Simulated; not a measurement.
# PdMn3N, a composed functional: a self-consistent calculation at fixed positions

Program: an electronic-structure code (development build), plane waves with its own PAW datasets. The cell is a known structure type with other elements put in, then strained and with its atoms displaced. It was generated, and needn't be a real material.

## Input

Lengths are in Å, energies in eV and positions fractional. Keys for the starting density, mixing and convergence are left out.

```yaml
crystal:
  lattice:
    - [3.890327, -0.023174, -0.00656]
    - [-0.023174, 3.899886, -0.011873]
    - [-0.00656, -0.011873, 3.875389]
  atoms:
    - { symbol: Pd, position: [0.990116, 0.980682, 0.020621], spin: 1.0 }
    - { symbol: Mn, position: [0.990886, 0.515336, 0.495647], spin: -4.5 }
    - { symbol: Mn, position: [0.508023, 0.001449, 0.511599], spin: -4.5 }
    - { symbol: Mn, position: [0.519817, 0.484671, 0.978472], spin: 4.5 }
    - { symbol: "N", position: [0.485529, 0.509327, 0.509722] }
kpoints:
  mp_grid: { grid: [3, 3, 3], shift: [0, 0, 0] }
magnetization:
  spin_polarized: true
scf:
  occupations: { method: fermi_dirac, width: 0.0574 }
hamiltonian:
  pseudopotentials: { kind: paw }
  xc:
    exchange: hjs_pbesol
    correlation: pbesol
    exx: { coeff: 0.295, omega: 0.205 }
basis:
  ecutwfc: 420
```

## Result

The hybrid ran on the mesh above. Its density was then corrected to a 5×5×5 mesh, by adding the change that a PBEsol run showed between the two meshes.

- Free energy: -18947.5658 eV per cell, -3789.5132 eV per atom (its zero depends on the PAW datasets)
- Energy extrapolated to zero smearing: -18947.5620 eV per cell
- Valence electrons: 68
- k-points at the start of the run: 14
- Spin: collinear
- Total spin moment of the cell: about -4.0 μB

Electrons near each atom are the smooth valence density's integral over a sphere (radii in Å: Pd 1.40, Mn 1.40, N 1.02). The spheres may overlap, only waves up to 11 Å⁻¹ are summed, and the values aren't ionic charges. The spin moments are the program's own, from other spheres that don't overlap.

| Atom | Electrons | Spin moment, μB |
|---|---|---|
| Pd 1 | 17.59 | -0.08 |
| Mn 2 | 14.92 | -3.44 |
| Mn 3 | 14.89 | -3.44 |
| Mn 4 | 15.00 | 3.26 |
| N 5 | 5.32 | 0.04 |

Long-wave Fourier components of the smooth valence density, as its integral over the cell times exp(-iG·r), in electrons:

| h k l | d, Å | Re | Im |
|---|---|---|---|
| 0 1 0 | 3.900 | -1.89 | 1.81 |
| 1 0 0 | 3.890 | -1.83 | 3.25 |
| 0 0 1 | 3.875 | -2.11 | 0.60 |
| 1 -1 0 | 2.771 | 4.11 | -3.42 |
| 0 1 -1 | 2.757 | 3.84 | 1.28 |
| 1 0 -1 | 2.750 | 4.32 | 5.04 |
| 1 0 1 | 2.741 | 4.13 | -2.77 |
| 0 1 1 | 2.740 | 4.45 | -2.61 |
| 1 1 0 | 2.738 | 4.03 | 2.78 |
| 1 -1 1 | 2.256 | 31.0 | -2.02 |
| 1 -1 -1 | 2.252 | 30.7 | -1.54 |
| 1 1 -1 | 2.243 | 30.6 | 0.62 |
| 1 1 1 | 2.229 | 30.8 | 0.24 |
| 0 2 0 | 1.950 | 30.6 | 1.34 |

This state isn't known to be the ground state.
